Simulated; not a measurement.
# MnPt3, PBE: a self-consistent calculation at fixed positions

Program: an electronic-structure code (development build), plane waves with its own PAW datasets. The cell matches entry 1539005 of the Crystallography Open Database, at 1.034 times its volume per atom.

## Input

Lengths are in Å, energies in eV and positions fractional. Keys for the starting density, mixing and convergence are left out.

```yaml
crystal:
  lattice:
    - [3.940258, 0.0, 0.0]
    - [0.0, 3.940258, 0.0]
    - [0.0, 0.0, 3.940258]
  atoms:
    - { symbol: Mn, position: [0.0, 0.0, 0.0] }
    - { symbol: Pt, position: [0.0, 0.5, 0.5] }
    - { symbol: Pt, position: [0.5, 0.0, 0.5] }
    - { symbol: Pt, position: [0.5, 0.5, 0.0] }
kpoints:
  mp_grid: { grid: [5, 5, 5], shift: [0.5, 0.5, 0.5] }
magnetization:
  spin_polarized: false
scf:
  occupations: { method: fermi_dirac }
  lower_state_search: "off"
hamiltonian:
  pseudopotentials: { kind: paw }
  xc: pbe
basis:
  ecutwfc: 420
```

## Result

- Free energy: -41467.8103 eV per cell, -10366.9526 eV per atom (its zero depends on the PAW datasets)
- Energy extrapolated to zero smearing: -41467.6777 eV per cell
- Valence electrons: 69
- k-points at the start of the run: 10
- Spin: not polarised

Electrons near each atom are the smooth valence density's integral over a sphere (radii in Å: Mn 1.40, Pt 1.40). The spheres may overlap, only waves up to 11 Å⁻¹ are summed, and the values aren't ionic charges.

| Atom | Electrons |
|---|---|
| Mn 1 | 14.40 |
| Pt 2 | 17.00 |
| Pt 3 | 17.00 |
| Pt 4 | 17.00 |

Long-wave Fourier components of the smooth valence density, as its integral over the cell times exp(-iG·r), in electrons:

| h k l | d, Å | Re | Im |
|---|---|---|---|
| 0 0 1 | 3.940 | -1.32 | 0.00 |
| 0 1 0 | 3.940 | -1.32 | 0.00 |
| 1 0 0 | 3.940 | -1.32 | 0.00 |
| 0 1 1 | 2.786 | -0.19 | 0.00 |
| 0 1 -1 | 2.786 | -0.19 | 0.00 |
| 1 0 1 | 2.786 | -0.19 | 0.00 |
| 1 0 -1 | 2.786 | -0.19 | 0.00 |
| 1 1 0 | 2.786 | -0.19 | 0.00 |
| 1 -1 0 | 2.786 | -0.19 | 0.00 |
| 1 1 1 | 2.275 | 31.8 | 0.00 |
| 1 1 -1 | 2.275 | 31.8 | 0.00 |
| 1 -1 1 | 2.275 | 31.8 | 0.00 |
| 1 -1 -1 | 2.275 | 31.8 | 0.00 |
| 0 0 2 | 1.970 | 25.9 | 0.00 |

This state isn't known to be the ground state.
